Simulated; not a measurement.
# Fe2In4O8, r2SCAN: a self-consistent calculation at fixed positions

Program: an electronic-structure code (development build), plane waves with its own PAW datasets. The cell is a known structure type with other elements put in, then strained and with its atoms displaced. It was generated, and needn't be a real material.

## Input

Lengths are in Å, energies in eV and positions fractional. Keys for the starting density, mixing and convergence are left out.

```yaml
crystal:
  lattice:
    - [0.018304, 4.332201, 4.361387]
    - [4.350665, 0.015767, 4.363923]
    - [4.350747, 4.33482, 0.015685]
  atoms:
    - { symbol: Fe, position: [0.124788, 0.125872, 0.121704] }
    - { symbol: Fe, position: [0.864251, 0.878639, 0.882989] }
    - { symbol: In, position: [0.500988, 0.494661, 0.501927] }
    - { symbol: In, position: [0.002673, 0.49345, 0.499715] }
    - { symbol: In, position: [0.510648, 0.486659, 0.996789] }
    - { symbol: In, position: [0.50024, 0.002962, 0.494187] }
    - { symbol: O, position: [0.25671, 0.271962, 0.262382] }
    - { symbol: O, position: [0.281781, 0.726785, 0.745029] }
    - { symbol: O, position: [0.265559, 0.26407, 0.715952] }
    - { symbol: O, position: [0.738241, 0.286029, 0.746065] }
    - { symbol: O, position: [0.697186, 0.25871, 0.270891] }
    - { symbol: O, position: [0.736123, 0.733699, 0.736964] }
    - { symbol: O, position: [0.266183, 0.709289, 0.257518] }
    - { symbol: O, position: [0.738725, 0.723836, 0.294411] }
kpoints:
  mp_grid: { grid: [4, 4, 4], shift: [0.5, 0.0, 0.0] }
magnetization:
  spin_polarized: false
scf:
  occupations: { method: fermi_dirac }
  lower_state_search: "off"
hamiltonian:
  pseudopotentials: { kind: paw }
  xc: r2scan
basis:
  ecutwfc: 500
```

## Result

- Free energy: -35960.4090 eV per cell, -2568.6006 eV per atom (its zero depends on the PAW datasets)
- Energy extrapolated to zero smearing: -35960.3225 eV per cell
- Valence electrons: 132
- k-points at the start of the run: 32
- Spin: not polarised

Electrons near each atom are the smooth valence density's integral over a sphere (radii in Å: Fe 1.40, In 1.40, O 0.95). The spheres may overlap, only waves up to 11 Å⁻¹ are summed, and the values aren't ionic charges.

| Atom | Electrons |
|---|---|
| Fe 1 | 15.32 |
| Fe 2 | 15.36 |
| In 3 | 12.20 |
| In 4 | 12.22 |
| In 5 | 12.31 |
| In 6 | 12.13 |
| O 7 | 5.85 |
| O 8 | 5.79 |
| O 9 | 5.83 |
| O 10 | 5.87 |
| O 11 | 5.89 |
| O 12 | 5.82 |
| O 13 | 5.80 |
| O 14 | 5.83 |

Long-wave Fourier components of the smooth valence density, as its integral over the cell times exp(-iG·r), in electrons:

| h k l | d, Å | Re | Im |
|---|---|---|---|
| 1 1 1 | 5.031 | 6.68 | 0.61 |
| 0 0 1 | 5.007 | -5.08 | -0.23 |
| 0 1 0 | 5.007 | -7.20 | -2.12 |
| 1 0 0 | 5.003 | -7.13 | 0.97 |
| 1 1 0 | 4.355 | -0.59 | 1.25 |
| 0 1 1 | 4.341 | 1.33 | -0.27 |
| 1 0 1 | 4.326 | -0.07 | 0.44 |
| 1 2 1 | 3.081 | -24.1 | -2.23 |
| 2 1 1 | 3.074 | -24.0 | 1.27 |
| 1 1 2 | 3.071 | -23.9 | -0.07 |
| 1 0 -1 | 3.068 | 24.0 | 0.61 |
| 0 1 -1 | 3.064 | 24.0 | 0.54 |
| 1 -1 0 | 3.058 | 23.8 | -0.21 |
| 2 2 1 | 2.630 | -26.0 | -0.27 |

This state isn't known to be the ground state.
